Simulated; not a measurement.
# K2Sb2Mn2, PBE: a self-consistent calculation at fixed positions

Program: an electronic-structure code (development build), plane waves with its own PAW datasets. The cell is a slab in vacuum. It was generated, and needn't be a real material.

## Input

Lengths are in Å, energies in eV and positions fractional. Keys for the starting density, mixing and convergence are left out.

```yaml
crystal:
  lattice:
    - [6.300179, 0.0, 0.0]
    - [-0.124391, 7.903895, 0.0]
    - [0.0, 0.0, 14.641269]
  atoms:
    - { symbol: K, position: [0.883218, 0.659219, 0.169924] }
    - { symbol: K, position: [0.373124, 0.310765, 0.165445] }
    - { symbol: Sb, position: [0.883312, 0.178755, 0.161349] }
    - { symbol: Sb, position: [0.397893, 0.825419, 0.158016] }
    - { symbol: Mn, position: [0.119579, 0.007534, 0.056356] }
    - { symbol: Mn, position: [0.588922, 0.996984, 0.049192] }
kpoints:
  mp_grid: { grid: [3, 3, 1], shift: [0.5, 0.5, 0.0] }
magnetization:
  spin_polarized: false
scf:
  occupations: { method: fermi_dirac }
  lower_state_search: "off"
hamiltonian:
  pseudopotentials: { kind: paw }
  xc: pbe
basis:
  ecutwfc: 420
```

## Result

- Free energy: -23835.7091 eV per cell, -3972.6182 eV per atom (its zero depends on the PAW datasets)
- Energy extrapolated to zero smearing: -23835.4597 eV per cell
- Valence electrons: 78
- k-points at the start of the run: 5
- Spin: not polarised

Electrons near each atom are the smooth valence density's integral over a sphere (radii in Å: K 1.40, Sb 1.40, Mn 1.40). The spheres may overlap, only waves up to 11 Å⁻¹ are summed, and the values aren't ionic charges.

| Atom | Electrons |
|---|---|
| K 1 | 7.82 |
| K 2 | 7.85 |
| Sb 3 | 13.11 |
| Sb 4 | 13.17 |
| Mn 5 | 14.08 |
| Mn 6 | 14.14 |

Long-wave Fourier components of the smooth valence density, as its integral over the cell times exp(-iG·r), in electrons:

| h k l | d, Å | Re | Im |
|---|---|---|---|
| 0 0 1 | 14.641 | 52.2 | -49.3 |
| 0 1 0 | 7.904 | 33.3 | -1.29 |
| 0 0 2 | 7.321 | 2.53 | -55.4 |
| 0 1 1 | 6.955 | 28.2 | -13.9 |
| 0 1 -1 | 6.955 | 30.0 | 12.4 |
| 1 0 0 | 6.299 | -2.02 | -1.52 |
| 1 0 1 | 5.787 | -2.55 | -1.58 |
| 1 0 -1 | 5.787 | -1.82 | -2.02 |
| 0 1 2 | 5.371 | 18.3 | -20.6 |
| 0 1 -2 | 5.371 | 20.2 | 21.1 |
| 1 -1 0 | 4.964 | -7.84 | 6.31 |
| 1 1 0 | 4.889 | 1.78 | -11.2 |
| 0 0 3 | 4.880 | -23.8 | -24.6 |
| 1 0 2 | 4.775 | -3.72 | -0.96 |

This state isn't known to be the ground state.
